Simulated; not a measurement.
# KO5, r2SCAN: a self-consistent calculation at fixed positions

Program: an electronic-structure code (development build), plane waves with its own PAW datasets. The system is an isolated atom, molecule or cluster in a periodic box.

## Input

Lengths are in Å, energies in eV and positions fractional. Keys for the starting density, mixing and convergence are left out.

```yaml
crystal:
  lattice:
    - [11.416081, 0.0, 0.0]
    - [0.0, 11.416081, 0.0]
    - [0.0, 0.0, 11.416081]
  atoms:
    - { symbol: K, position: [0.5, 0.5, 0.5], spin: 1.0 }
    - { symbol: O, position: [0.692515237, 0.5, 0.5], spin: 0.0 }
    - { symbol: O, position: [0.403742382, 0.666723086, 0.5], spin: 0.0 }
    - { symbol: O, position: [0.403742382, 0.333276914, 0.5], spin: 0.0 }
    - { symbol: O, position: [0.5, 0.5, 0.692515237], spin: 0.0 }
    - { symbol: O, position: [0.5, 0.5, 0.307484763], spin: 0.0 }
kpoints:
  mp_grid: { grid: [1, 1, 1], shift: [0.0, 0.0, 0.0] }
magnetization:
  spin_polarized: true
scf:
  occupations: { method: gaussian, width: 0.1681 }
hamiltonian:
  pseudopotentials: { kind: paw }
  xc: r2scan
basis:
  ecutwfc: 500
```

## Result

- Free energy: -4360.6007 eV per cell, -726.7668 eV per atom (its zero depends on the PAW datasets)
- Energy extrapolated to zero smearing: -4360.5974 eV per cell
- Valence electrons: 39
- k-points at the start of the run: 1 (the crystal's symmetry wasn't imposed)
- Spin: collinear
- Total spin moment of the cell: about 9.0 μB

Electrons near each atom are the smooth valence density's integral over a sphere (radii in Å: K 1.40, O 0.95). The spheres may overlap, only waves up to 11 Å⁻¹ are summed, and the values aren't ionic charges. The spin moments are the program's own, from other spheres that don't overlap.

| Atom | Electrons | Spin moment, μB |
|---|---|---|
| K 1 | 8.22 | 0.16 |
| O 2 | 5.15 | 1.58 |
| O 3 | 5.13 | 1.62 |
| O 4 | 5.11 | 1.67 |
| O 5 | 5.15 | 1.57 |
| O 6 | 5.15 | 1.57 |

Long-wave Fourier components of the smooth valence density, as its integral over the cell times exp(-iG·r), in electrons:

| h k l | d, Å | Re | Im |
|---|---|---|---|
| 0 0 1 | 11.416 | -30.2 | 0.00 |
| 0 1 0 | 11.416 | -31.9 | 0.05 |
| 1 0 0 | 11.416 | -31.9 | -1.11 |
| 0 1 1 | 8.072 | 23.5 | -0.02 |
| 0 1 -1 | 8.072 | 23.5 | -0.02 |
| 1 0 1 | 8.072 | 23.5 | 1.09 |
| 1 0 -1 | 8.072 | 23.5 | 1.09 |
| 1 1 0 | 8.072 | 26.2 | -2.15 |
| 1 -1 0 | 8.072 | 26.2 | -2.07 |
| 1 1 1 | 6.591 | -18.2 | 2.06 |
| 1 1 -1 | 6.591 | -18.2 | 2.06 |
| 1 -1 1 | 6.591 | -18.1 | 2.04 |
| 1 -1 -1 | 6.591 | -18.1 | 2.04 |
| 0 0 2 | 5.708 | 15.4 | 0.00 |

This state isn't known to be the ground state.
